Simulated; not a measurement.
# NiRh2Se4, PBE: a self-consistent calculation at fixed positions

Program: an electronic-structure code (development build), plane waves with its own PAW datasets. The cell is strained, with displaced atoms. It was generated, and needn't be a real material.

## Input

Lengths are in Å, energies in eV and positions fractional. Keys for the starting density, mixing and convergence are left out.

```yaml
crystal:
  lattice:
    - [0.044156, 3.600975, 0.018717]
    - [6.348583, 0.076016, 0.065968]
    - [-2.994943, 1.737255, -5.393483]
  atoms:
    - { symbol: Ni, position: [0.017101, 0.97833, 0.988252] }
    - { symbol: Rh, position: [0.302595, 0.714703, 0.476823] }
    - { symbol: Rh, position: [0.724782, 0.275804, 0.514779] }
    - { symbol: Se, position: [0.36496, 0.949158, 0.278123] }
    - { symbol: Se, position: [0.622279, 0.026093, 0.737841] }
    - { symbol: Se, position: [0.870104, 0.427282, 0.203897] }
    - { symbol: Se, position: [0.123268, 0.548998, 0.739599] }
kpoints:
  mp_grid: { grid: [5, 3, 4], shift: [0.0, 0.5, 0.5] }
magnetization:
  spin_polarized: false
scf:
  occupations: { method: fermi_dirac }
  lower_state_search: "off"
hamiltonian:
  pseudopotentials: { kind: paw }
  xc: pbe
basis:
  ecutwfc: 420
```

## Result

- Free energy: -40523.5855 eV per cell, -5789.0836 eV per atom (its zero depends on the PAW datasets)
- Energy extrapolated to zero smearing: -40523.5131 eV per cell
- Valence electrons: 116
- k-points at the start of the run: 30
- Spin: not polarised

Electrons near each atom are the smooth valence density's integral over a sphere (radii in Å: Ni 1.38, Rh 1.40, Se 1.40). The spheres may overlap, only waves up to 11 Å⁻¹ are summed, and the values aren't ionic charges.

| Atom | Electrons |
|---|---|
| Ni 1 | 17.73 |
| Rh 2 | 16.61 |
| Rh 3 | 16.46 |
| Se 4 | 15.19 |
| Se 5 | 15.13 |
| Se 6 | 15.12 |
| Se 7 | 15.33 |

Long-wave Fourier components of the smooth valence density, as the integral over the cell of the density times exp(-iG·r), in electrons:

| h k l | d, Å | Re | Im |
|---|---|---|---|
| 0 1 0 | 5.510 | 11.8 | 2.23 |
| 0 1 -1 | 5.419 | 15.8 | -1.01 |
| 0 0 1 | 5.371 | -13.0 | 1.16 |
| 1 0 0 | 3.424 | 8.80 | -1.38 |
| 1 0 1 | 3.403 | 20.6 | 3.10 |
| 0 2 -1 | 3.173 | 9.10 | 1.23 |
| 1 1 0 | 3.165 | 16.6 | -2.98 |
| 0 1 1 | 3.144 | 12.7 | 0.71 |
| 1 -1 1 | 3.099 | 14.0 | -4.74 |
| 0 1 -2 | 3.093 | 16.6 | -9.66 |
| 0 2 0 | 2.755 | 26.7 | 7.42 |
| 1 1 1 | 2.728 | -41.6 | -4.39 |
| 1 1 -1 | 2.726 | 29.9 | 2.69 |
| 0 2 -2 | 2.709 | -37.9 | 1.21 |

This state isn't known to be the ground state. Spin polarisation was switched off, and a magnetic state may lie much lower.
